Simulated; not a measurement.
# In2Zr2Se2, PBE: a self-consistent calculation at fixed positions

Program: an electronic-structure code (development build), plane waves with its own PAW datasets. The cell is a known structure type with other elements put in, at an estimated volume. It was generated, and needn't be a real material.

## Input

Lengths are in Å, energies in eV and positions fractional. Keys for the starting density, mixing and convergence are left out.

```yaml
crystal:
  lattice:
    - [3.84331, 0.0, 0.0]
    - [0.0, 3.84331, 0.0]
    - [0.0, 0.0, 8.58235]
  atoms:
    - { symbol: In, position: [0.0, 0.0, 0.0] }
    - { symbol: In, position: [0.5, 0.5, 0.0] }
    - { symbol: Zr, position: [0.0, 0.5, 0.268] }
    - { symbol: Zr, position: [0.5, 0.0, 0.732] }
    - { symbol: Se, position: [0.0, 0.5, 0.618] }
    - { symbol: Se, position: [0.5, 0.0, 0.382] }
kpoints:
  mp_grid: { grid: [5, 5, 2], shift: [0.0, 0.0, 0.5] }
magnetization:
  spin_polarized: false
scf:
  occupations: { method: fermi_dirac, width: 0.0996 }
  lower_state_search: "off"
hamiltonian:
  pseudopotentials: { kind: paw }
  xc: pbe
basis:
  ecutwfc: 420
```

## Result

- Free energy: -30505.5215 eV per cell, -5084.2536 eV per atom (its zero depends on the PAW datasets)
- Energy extrapolated to zero smearing: -30505.4782 eV per cell
- Valence electrons: 82
- k-points at the start of the run: 6
- Spin: not polarised

Electrons near each atom are the smooth valence density's integral over a sphere (radii in Å: In 1.40, Zr 1.40, Se 1.40). The spheres may overlap, only waves up to 11 Å⁻¹ are summed, and the values aren't ionic charges.

| Atom | Electrons |
|---|---|
| In 1 | 11.87 |
| In 2 | 11.87 |
| Zr 3 | 9.90 |
| Zr 4 | 9.90 |
| Se 5 | 15.07 |
| Se 6 | 15.07 |

Long-wave Fourier components of the smooth valence density, as its integral over the cell times exp(-iG·r), in electrons:

| h k l | d, Å | Re | Im |
|---|---|---|---|
| 0 0 1 | 8.582 | -0.72 | 0.00 |
| 0 0 2 | 4.291 | 5.79 | 0.00 |
| 0 1 1 | 3.508 | 0.00 | -2.38 |
| 0 1 -1 | 3.508 | 0.00 | 2.38 |
| 1 0 1 | 3.508 | 0.00 | 2.38 |
| 1 0 -1 | 3.508 | 0.00 | -2.38 |
| 0 1 2 | 2.863 | 0.00 | 18.6 |
| 0 1 -2 | 2.863 | 0.00 | -18.6 |
| 1 0 2 | 2.863 | 0.00 | -18.6 |
| 1 0 -2 | 2.863 | 0.00 | 18.6 |
| 0 0 3 | 2.861 | 30.7 | 0.00 |
| 1 1 0 | 2.718 | -16.9 | 0.00 |
| 1 -1 0 | 2.718 | -16.9 | 0.00 |
| 1 1 1 | 2.591 | 28.7 | 0.00 |

This state isn't known to be the ground state.
